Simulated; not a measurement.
# SeNa2, r2SCAN: a self-consistent calculation at fixed positions

Program: an electronic-structure code (development build), plane waves with its own PAW datasets. The cell is a known structure type with other elements put in, at an estimated volume. It was generated, and needn't be a real material.

## Input

Lengths are in Å, energies in eV and positions fractional. Keys for the starting density, mixing and convergence are left out.

```yaml
crystal:
  lattice:
    - [0.0, 3.541156, 3.541156]
    - [3.541156, 0.0, 3.541156]
    - [3.541156, 3.541156, 0.0]
  atoms:
    - { symbol: Se, position: [0.0, 0.0, 0.0] }
    - { symbol: Na, position: [0.25, 0.25, 0.25] }
    - { symbol: Na, position: [0.75, 0.75, 0.75] }
kpoints:
  mp_grid: { grid: [5, 5, 5], shift: [0.0, 0.0, 0.0] }
magnetization:
  spin_polarized: false
scf:
  occupations: { method: fermi_dirac, width: 0.052 }
  lower_state_search: "off"
hamiltonian:
  pseudopotentials: { kind: paw }
  xc: r2scan
basis:
  ecutwfc: 500
```

## Result

- Free energy: -8459.0552 eV per cell, -2819.6851 eV per atom (its zero depends on the PAW datasets)
- Energy extrapolated to zero smearing: -8459.0552 eV per cell
- Valence electrons: 34
- k-points at the start of the run: 10
- Spin: not polarised

Electrons near each atom are the smooth valence density's integral over a sphere (radii in Å: Se 1.40, Na 1.40). The spheres may overlap, only waves up to 11 Å⁻¹ are summed, and the values aren't ionic charges.

| Atom | Electrons |
|---|---|
| Se 1 | 15.00 |
| Na 2 | 8.22 |
| Na 3 | 8.22 |

Long-wave Fourier components of the smooth valence density, as its integral over the cell times exp(-iG·r), in electrons:

| h k l | d, Å | Re | Im |
|---|---|---|---|
| 0 1 0 | 4.089 | 13.0 | 0.00 |
| 1 0 0 | 4.089 | 13.0 | 0.00 |
| 0 0 1 | 4.089 | 13.0 | 0.00 |
| 1 1 1 | 4.089 | 13.0 | 0.00 |
| 1 1 0 | 3.541 | -2.01 | 0.00 |
| 0 1 1 | 3.541 | -2.01 | 0.00 |
| 1 0 1 | 3.541 | -2.01 | 0.00 |
| 0 1 -1 | 2.504 | 21.7 | 0.00 |
| 1 0 -1 | 2.504 | 21.7 | 0.00 |
| 1 2 1 | 2.504 | 21.7 | 0.00 |
| 1 -1 0 | 2.504 | 21.7 | 0.00 |
| 2 1 1 | 2.504 | 21.7 | 0.00 |
| 1 1 2 | 2.504 | 21.7 | 0.00 |
| 1 2 0 | 2.135 | 8.17 | 0.00 |

This state isn't known to be the ground state.
